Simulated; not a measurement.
# Eu2O2I2PbGa3, PBE: a self-consistent calculation at fixed positions

Program: an electronic-structure code (development build), plane waves with its own PAW datasets. The cell is a stack of two films. It was generated, and needn't be a real material.

## Input

Lengths are in Å, energies in eV and positions fractional. Keys for the starting density, mixing and convergence are left out.

```yaml
crystal:
  lattice:
    - [4.158755, -0.003446, 0.020668]
    - [0.003446, -4.158727, 0.010167]
    - [0.067975, -0.033438, 13.595886]
  atoms:
    - { symbol: Eu, position: [0.671118, 0.364509, 0.397066] }
    - { symbol: Eu, position: [0.207869, 0.852224, 0.234472] }
    - { symbol: O, position: [0.178247, 0.328906, 0.317618] }
    - { symbol: O, position: [0.695096, 0.866032, 0.308236] }
    - { symbol: I, position: [0.669588, 0.365856, 0.099704] }
    - { symbol: I, position: [0.176331, 0.847368, 0.508657] }
    - { symbol: Pb, position: [0.878957, 0.906667, 0.735275] }
    - { symbol: Ga, position: [0.850625, 0.409347, 0.911905] }
    - { symbol: Ga, position: [0.381003, 0.373424, 0.739251] }
    - { symbol: Ga, position: [0.392602, 0.928028, 0.904873] }
kpoints:
  mp_grid: { grid: [4, 4, 2], shift: [0.0, 0.5, 0.5] }
magnetization:
  spin_polarized: false
scf:
  occupations: { method: fermi_dirac }
  lower_state_search: "off"
hamiltonian:
  pseudopotentials: { kind: paw }
  xc: pbe
basis:
  ecutwfc: 420
```

## Result

- Free energy: -56944.1434 eV per cell, -5694.4143 eV per atom (its zero depends on the PAW datasets)
- Energy extrapolated to zero smearing: -56943.2969 eV per cell
- Valence electrons: 133
- k-points at the start of the run: 16
- Spin: not polarised

Electrons near each atom are the smooth valence density's integral over a sphere (radii in Å: Eu 1.40, O 0.95, I 1.40, Pb 1.40, Ga 1.40). The spheres may overlap, only waves up to 11 Å⁻¹ are summed, and the values aren't ionic charges.

| Atom | Electrons |
|---|---|
| Eu 1 | 14.79 |
| Eu 2 | 14.81 |
| O 3 | 5.66 |
| O 4 | 5.66 |
| I 5 | 15.16 |
| I 6 | 15.16 |
| Pb 7 | 12.06 |
| Ga 8 | 11.87 |
| Ga 9 | 11.86 |
| Ga 10 | 11.80 |

Long-wave Fourier components of the smooth valence density, as its integral over the cell times exp(-iG·r), in electrons:

| h k l | d, Å | Re | Im |
|---|---|---|---|
| 0 0 1 | 13.595 | 0.04 | -5.97 |
| 0 0 2 | 6.798 | -12.8 | 21.5 |
| 0 0 3 | 4.532 | -4.48 | -5.24 |
| 0 1 0 | 4.159 | 0.52 | -2.30 |
| 1 0 0 | 4.159 | -5.15 | 0.35 |
| 1 0 1 | 3.988 | -5.59 | 13.9 |
| 0 1 1 | 3.982 | -6.99 | -6.91 |
| 0 1 -1 | 3.971 | -7.11 | -13.3 |
| 1 0 -1 | 3.966 | -9.41 | 10.5 |
| 1 0 2 | 3.563 | -4.14 | 4.90 |
| 0 1 2 | 3.555 | -1.89 | -3.42 |
| 0 1 -2 | 3.540 | -9.86 | -1.77 |
| 1 0 -2 | 3.532 | 3.51 | 9.81 |
| 0 0 4 | 3.399 | 6.90 | 10.9 |

This state isn't known to be the ground state.
